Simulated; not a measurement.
# O2S2Pr2NiCu, a composed functional: a self-consistent calculation at fixed positions

Program: an electronic-structure code (development build), plane waves with its own PAW datasets. The cell is a crystal's, with a point defect. It was generated, and needn't be a real material.

## Input

Lengths are in Å, energies in eV and positions fractional. Keys for the starting density, mixing and convergence are left out.

```yaml
crystal:
  lattice:
    - [3.911429, 0.030954, 0.015613]
    - [0.030954, 3.915015, 0.028361]
    - [0.033428, 0.060723, 8.30136]
  atoms:
    - { symbol: O, position: [0.703455, 0.234828, 0.995514] }
    - { symbol: O, position: [0.25412, 0.739826, 0.002314] }
    - { symbol: S, position: [0.25706, 0.226229, 0.657264] }
    - { symbol: S, position: [0.706255, 0.745787, 0.332724] }
    - { symbol: Pr, position: [0.246519, 0.251819, 0.143298] }
    - { symbol: Pr, position: [0.776886, 0.749064, 0.837394] }
    - { symbol: Ni, position: [0.71692, 0.252518, 0.475524] }
    - { symbol: Cu, position: [0.260827, 0.750844, 0.484926] }
kpoints:
  mp_grid: { grid: [5, 5, 2], shift: [0.5, 0.5, 0.0] }
magnetization:
  spin_polarized: false
scf:
  occupations: { method: fermi_dirac }
  lower_state_search: "off"
hamiltonian:
  pseudopotentials: { kind: paw }
  xc: { exchange: { rpw86: 0.35, rpbe: 0.65 }, correlation: lyp }
basis:
  ecutwfc: 420
```

## Result

- Free energy: -29375.2499 eV per cell, -3671.9062 eV per atom (its zero depends on the PAW datasets)
- Energy extrapolated to zero smearing: -29374.8459 eV per cell
- Valence electrons: 87
- k-points at the start of the run: 26
- Spin: not polarised

Electrons near each atom are the smooth valence density's integral over a sphere (radii in Å: O 0.95, S 1.32, Pr 1.40, Ni 1.38, Cu 1.40). The spheres may overlap, only waves up to 11 Å⁻¹ are summed, and the values aren't ionic charges.

| Atom | Electrons |
|---|---|
| O 1 | 5.74 |
| O 2 | 5.74 |
| S 3 | 5.48 |
| S 4 | 5.63 |
| Pr 5 | 10.53 |
| Pr 6 | 10.43 |
| Ni 7 | 17.77 |
| Cu 8 | 18.81 |

Long-wave Fourier components of the smooth valence density, as its integral over the cell times exp(-iG·r), in electrons:

| h k l | d, Å | Re | Im |
|---|---|---|---|
| 0 0 1 | 8.300 | -16.2 | -3.69 |
| 0 0 2 | 4.150 | 32.2 | 7.01 |
| 0 1 0 | 3.914 | 0.35 | 0.94 |
| 1 0 0 | 3.911 | -5.60 | -1.71 |
| 0 1 1 | 3.560 | -6.12 | -0.93 |
| 1 0 1 | 3.549 | -1.29 | 2.70 |
| 1 0 -1 | 3.527 | 8.70 | -1.47 |
| 0 1 -1 | 3.521 | 6.06 | -2.09 |
| 0 1 2 | 2.868 | -12.5 | -0.54 |
| 1 0 2 | 2.857 | -20.6 | -4.00 |
| 1 0 -2 | 2.835 | 10.4 | -2.18 |
| 0 1 -2 | 2.827 | 12.0 | 0.24 |
| 1 1 0 | 2.789 | 20.8 | 3.10 |
| 0 0 3 | 2.767 | -21.5 | -11.0 |

This state isn't known to be the ground state.
